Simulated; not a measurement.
# Sn10Lu10Ag10, a composed functional: a self-consistent calculation at fixed positions

Program: an electronic-structure code (development build), plane waves with its own PAW datasets. The cell is a slab in vacuum. It was generated, and needn't be a real material.

## Input

Lengths are in Å, energies in eV and positions fractional. Keys for the starting density, mixing and convergence are left out.

```yaml
crystal:
  lattice:
    - [4.635535, 0.0, 0.0]
    - [-2.328909, -4.041825, 0.0]
    - [0.0, 0.0, 51.50978504]
  atoms:
    - { symbol: Sn, position: [0.724738, 0.416601, 0.23240478] }
    - { symbol: Sn, position: [0.797621, 0.449448, 0.36588302] }
    - { symbol: Sn, position: [0.775433, 0.486709, 0.50877909] }
    - { symbol: Sn, position: [0.790785, 0.54447, 0.6418284] }
    - { symbol: Sn, position: [0.839004, 0.605452, 0.77994365] }
    - { symbol: Sn, position: [0.276311, 0.648769, 0.16501719] }
    - { symbol: Sn, position: [0.338129, 0.728211, 0.29492271] }
    - { symbol: Sn, position: [0.413844, 0.800709, 0.43573251] }
    - { symbol: Sn, position: [0.431986, 0.923901, 0.57530206] }
    - { symbol: Sn, position: [0.471617, 0.927844, 0.70932597] }
    - { symbol: Lu, position: [0.047784, 0.045806, 0.19566999] }
    - { symbol: Lu, position: [0.000649, 0.035483, 0.33206444] }
    - { symbol: Lu, position: [0.120375, 0.229898, 0.46734807] }
    - { symbol: Lu, position: [0.158308, 0.217189, 0.60326622] }
    - { symbol: Lu, position: [0.246076, 0.309759, 0.74262172] }
    - { symbol: Lu, position: [0.961582, 0.976263, 0.26710829] }
    - { symbol: Lu, position: [0.089265, 0.069212, 0.40217789] }
    - { symbol: Lu, position: [0.085006, 0.16226, 0.53201911] }
    - { symbol: Lu, position: [0.086104, 0.117947, 0.67571805] }
    - { symbol: Lu, position: [0.101624, 0.298744, 0.81263026] }
    - { symbol: Ag, position: [0.683898, 0.389265, 0.28344653] }
    - { symbol: Ag, position: [0.712026, 0.441819, 0.43051514] }
    - { symbol: Ag, position: [0.751227, 0.547833, 0.56024892] }
    - { symbol: Ag, position: [0.810952, 0.530423, 0.69562731] }
    - { symbol: Ag, position: [0.800658, 0.590232, 0.83498281] }
    - { symbol: Ag, position: [0.316429, 0.684081, 0.21868412] }
    - { symbol: Ag, position: [0.375455, 0.814848, 0.35585606] }
    - { symbol: Ag, position: [0.421922, 0.878996, 0.49762524] }
    - { symbol: Ag, position: [0.452943, 0.863146, 0.63394355] }
    - { symbol: Ag, position: [0.525412, 0.953865, 0.76571199] }
kpoints:
  mp_grid: { grid: [5, 5, 1], shift: [0.0, 0.0, 0.0] }
magnetization:
  spin_polarized: false
scf:
  occupations: { method: cold, width: 0.0986 }
  lower_state_search: "off"
hamiltonian:
  pseudopotentials: { kind: paw }
  xc: { exchange: { rpbe: 0.2, slater: 0.8 }, correlation: pbe }
efield:
  axis: 3
  dipole_correction: true
basis:
  ecutwfc: 420
```

## Result

- Free energy: -277862.2973 eV per cell, -9262.0766 eV per atom (its zero depends on the PAW datasets)
- Energy extrapolated to zero smearing: -277862.2993 eV per cell
- Valence electrons: 580
- k-points at the start of the run: 13
- Spin: not polarised

Electrons near each atom are the smooth valence density's integral over a sphere (radii in Å: Sn 1.40, Lu 1.40, Ag 1.40). The spheres may overlap, only waves up to 11 Å⁻¹ are summed, and the values aren't ionic charges.

| Atom | Electrons |
|---|---|
| Sn 1 | 12.48 |
| Sn 2 | 12.51 |
| Sn 3 | 12.58 |
| Sn 4 | 12.44 |
| Sn 5 | 12.43 |
| Sn 6 | 12.18 |
| Sn 7 | 12.45 |
| Sn 8 | 12.51 |
| Sn 9 | 12.44 |
| Sn 10 | 12.49 |
| Lu 11 | 22.87 |
| Lu 12 | 22.89 |
| Lu 13 | 22.86 |
| Lu 14 | 22.86 |
| Lu 15 | 22.87 |
| Lu 16 | 23.08 |
| Lu 17 | 22.83 |
| Lu 18 | 22.94 |
| Lu 19 | 22.98 |
| Lu 20 | 22.80 |
| Ag 21 | 18.40 |
| Ag 22 | 18.27 |
| Ag 23 | 18.25 |
| Ag 24 | 18.36 |
| Ag 25 | 18.04 |
| Ag 26 | 18.31 |
| Ag 27 | 18.35 |
| Ag 28 | 18.26 |
| Ag 29 | 18.22 |
| Ag 30 | 18.23 |

Long-wave Fourier components of the smooth valence density, as the integral over the cell of the density times exp(-iG·r), in electrons:

| h k l | d, Å | Re | Im |
|---|---|---|---|
| 0 0 1 | 51.510 | -225 | 4.66 |
| 0 0 2 | 25.755 | -121 | 4.35 |
| 0 0 3 | 17.170 | -17.7 | 4.02 |
| 0 0 4 | 12.877 | 54.8 | -2.78 |
| 0 0 5 | 10.302 | 38.9 | -13.0 |
| 0 0 6 | 8.585 | 18.6 | -2.50 |
| 0 0 7 | 7.359 | -17.4 | 12.5 |
| 0 0 8 | 6.439 | -31.8 | 0.35 |
| 0 0 9 | 5.723 | -11.8 | 9.01 |
| 0 0 10 | 5.151 | 5.30 | -5.41 |
| 0 0 11 | 4.683 | 23.6 | -2.57 |
| 0 0 12 | 4.293 | 14.7 | -47.6 |
| 0 1 0 | 4.042 | 29.8 | -31.2 |
| 0 1 1 | 4.029 | 0.98 | -3.19 |

This state isn't known to be the ground state.
